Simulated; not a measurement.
# Hg2W2O8, r2SCAN +U: a self-consistent calculation at fixed positions

Program: an electronic-structure code (development build), plane waves with its own PAW datasets. The cell is a slab in vacuum. It was generated, and needn't be a real material.

## Input

Lengths are in Å, energies in eV and positions fractional. Keys for the starting density, mixing and convergence are left out.

```yaml
crystal:
  lattice:
    - [6.608851, 0.0, 0.0]
    - [1.726136, 5.12157, 0.0]
    - [0.0, 0.0, 20.98315101]
  atoms:
    - { symbol: Hg, position: [0.691321, 0.897364, 0.46764013] }
    - { symbol: Hg, position: [0.955973, 0.295502, 0.59491308] }
    - { symbol: W, position: [0.290058, 0.611101, 0.5083665] }
    - { symbol: W, position: [0.099976, 0.211909, 0.42197602] }
    - { symbol: O, position: [0.381315, 0.872436, 0.46330551] }
    - { symbol: O, position: [0.107213, 0.393827, 0.51803859] }
    - { symbol: O, position: [0.99769, 0.92527, 0.46730743] }
    - { symbol: O, position: [0.299576, 0.418411, 0.42154082] }
    - { symbol: O, position: [0.557222, 0.380803, 0.5282665] }
    - { symbol: O, position: [0.206846, 0.758816, 0.58441633] }
    - { symbol: O, position: [0.83924, 0.415649, 0.40508692] }
    - { symbol: O, position: [0.697219, 0.810968, 0.59182571] }
kpoints:
  mp_grid: { grid: [3, 4, 1], shift: [0.0, 0.5, 0.0] }
magnetization:
  spin_polarized: false
scf:
  occupations: { method: fermi_dirac, width: 0.1348 }
  lower_state_search: "off"
hamiltonian:
  pseudopotentials: { kind: paw }
  xc: r2scan
  hubbard:
    projectors: all-electron-ortho-atomic
    sites: [{ species: W, l: d, u_eff: 2.19 }]
efield:
  axis: 3
  dipole_correction: true
basis:
  ecutwfc: 500
```

## Result

- Free energy: -52983.0016 eV per cell, -4415.2501 eV per atom (its zero depends on the PAW datasets)
- Energy extrapolated to zero smearing: -52982.8122 eV per cell
- Valence electrons: 116
- k-points at the start of the run: 6
- Spin: not polarised

Electrons near each atom are the smooth valence density's integral over a sphere (radii in Å: Hg 1.40, W 1.40, O 0.95). The spheres may overlap, only waves up to 11 Å⁻¹ are summed, and the values aren't ionic charges.

| Atom | Electrons |
|---|---|
| Hg 1 | 18.48 |
| Hg 2 | 18.34 |
| W 3 | 13.25 |
| W 4 | 12.59 |
| O 5 | 5.74 |
| O 6 | 5.74 |
| O 7 | 5.66 |
| O 8 | 5.68 |
| O 9 | 5.62 |
| O 10 | 5.66 |
| O 11 | 5.68 |
| O 12 | 5.23 |

Eigenvalues of the Hubbard occupation matrices (for one spin):

- W 3 5d: 0.33 0.35 0.36 0.39 0.39
- W 4 5d: 0.27 0.33 0.36 0.39 0.49

Long-wave Fourier components of the smooth valence density, as its integral over the cell times exp(-iG·r), in electrons:

| h k l | d, Å | Re | Im |
|---|---|---|---|
| 0 0 1 | 20.983 | -105 | 0.69 |
| 0 0 2 | 10.492 | 77.3 | 0.58 |
| 0 0 3 | 6.994 | -41.5 | -4.67 |
| 1 0 0 | 6.263 | 18.3 | -2.56 |
| 1 0 1 | 6.001 | -16.9 | 7.50 |
| 1 0 -1 | 6.001 | -11.4 | -1.36 |
| 1 0 2 | 5.378 | 7.46 | -11.3 |
| 1 0 -2 | 5.378 | -0.42 | 2.74 |
| 0 0 4 | 5.246 | 9.10 | 10.8 |
| 0 1 0 | 5.122 | -3.96 | -4.81 |
| 0 1 1 | 4.976 | 2.43 | -1.59 |
| 0 1 -1 | 4.976 | 3.02 | 5.56 |
| 1 1 0 | 4.783 | -6.52 | -10.4 |
| 1 0 3 | 4.666 | 6.50 | 12.0 |

This state isn't known to be the ground state.
